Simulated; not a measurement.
# Ce2MnN3, PBE: a self-consistent calculation at fixed positions

Program: an electronic-structure code (development build), plane waves with its own PAW datasets. The cell matches entry 1005058 of the Crystallography Open Database, at 0.968 times its volume per atom.

## Input

Lengths are in Å, energies in eV and positions fractional. Keys for the starting density, mixing and convergence are left out.

```yaml
crystal:
  lattice:
    - [-1.85450756, 1.70345427, 6.1620585]
    - [1.85450756, -1.70345427, 6.1620585]
    - [1.85450756, 1.70345427, -6.1620585]
  atoms:
    - { symbol: Ce, position: [0.35332, 0.35332, 0.0] }
    - { symbol: Ce, position: [0.64668, 0.64668, 0.0] }
    - { symbol: Mn, position: [0.0, 0.0, 0.0] }
    - { symbol: "N", position: [0.0, 0.5, 0.5] }
    - { symbol: "N", position: [0.1638, 0.1638, 0.0] }
    - { symbol: "N", position: [0.8362, 0.8362, 0.0] }
kpoints:
  mp_grid: { grid: [6, 5, 7], shift: [0.5, 0.5, 0.5] }
magnetization:
  spin_polarized: true
scf:
  occupations: { method: cold, width: 0.0324 }
hamiltonian:
  pseudopotentials: { kind: paw }
  xc: pbe
basis:
  ecutwfc: 420
```

## Result

- Free energy: -18209.3486 eV per cell, -3034.8914 eV per atom (its zero depends on the PAW datasets)
- Energy extrapolated to zero smearing: -18209.3485 eV per cell
- Valence electrons: 54
- k-points at the start of the run: 105
- Spin: collinear
- Total spin moment of the cell: about 1.5 μB

Electrons near each atom are the smooth valence density's integral over a sphere (radii in Å: Ce 1.40, Mn 1.40, N 1.02). The spheres may overlap, only waves up to 11 Å⁻¹ are summed, and the values aren't ionic charges. The spin moments are the program's own, from other spheres that don't overlap.

| Atom | Electrons | Spin moment, μB |
|---|---|---|
| Ce 1 | 9.53 | -0.12 |
| Ce 2 | 9.53 | -0.12 |
| Mn 3 | 15.56 | 1.51 |
| N 4 | 5.05 | 0.01 |
| N 5 | 4.87 | 0.02 |
| N 6 | 4.87 | 0.02 |

Long-wave Fourier components of the smooth valence density, as its integral over the cell times exp(-iG·r), in electrons:

| h k l | d, Å | Re | Im |
|---|---|---|---|
| 1 1 -1 | 6.162 | 8.81 | 0.00 |
| 1 0 -1 | 3.552 | 4.42 | 0.00 |
| 0 1 0 | 3.552 | 4.42 | 0.00 |
| 0 1 -1 | 3.284 | 11.9 | 0.00 |
| 1 0 0 | 3.284 | 11.9 | 0.00 |
| 2 2 -2 | 3.081 | 1.98 | 0.00 |
| 2 1 -2 | 2.753 | 7.47 | 0.00 |
| 1 2 -1 | 2.753 | 7.47 | 0.00 |
| 1 2 -2 | 2.622 | 12.9 | 0.00 |
| 2 1 -1 | 2.622 | 12.9 | 0.00 |
| 0 0 1 | 2.509 | 18.3 | 0.00 |
| 1 -1 0 | 2.509 | 18.3 | 0.00 |
| 1 1 -2 | 2.324 | 2.04 | 0.00 |
| 1 1 0 | 2.324 | 2.04 | 0.00 |

This state isn't known to be the ground state. An open f shell has many self-consistent states, and a run often ends in a higher one.
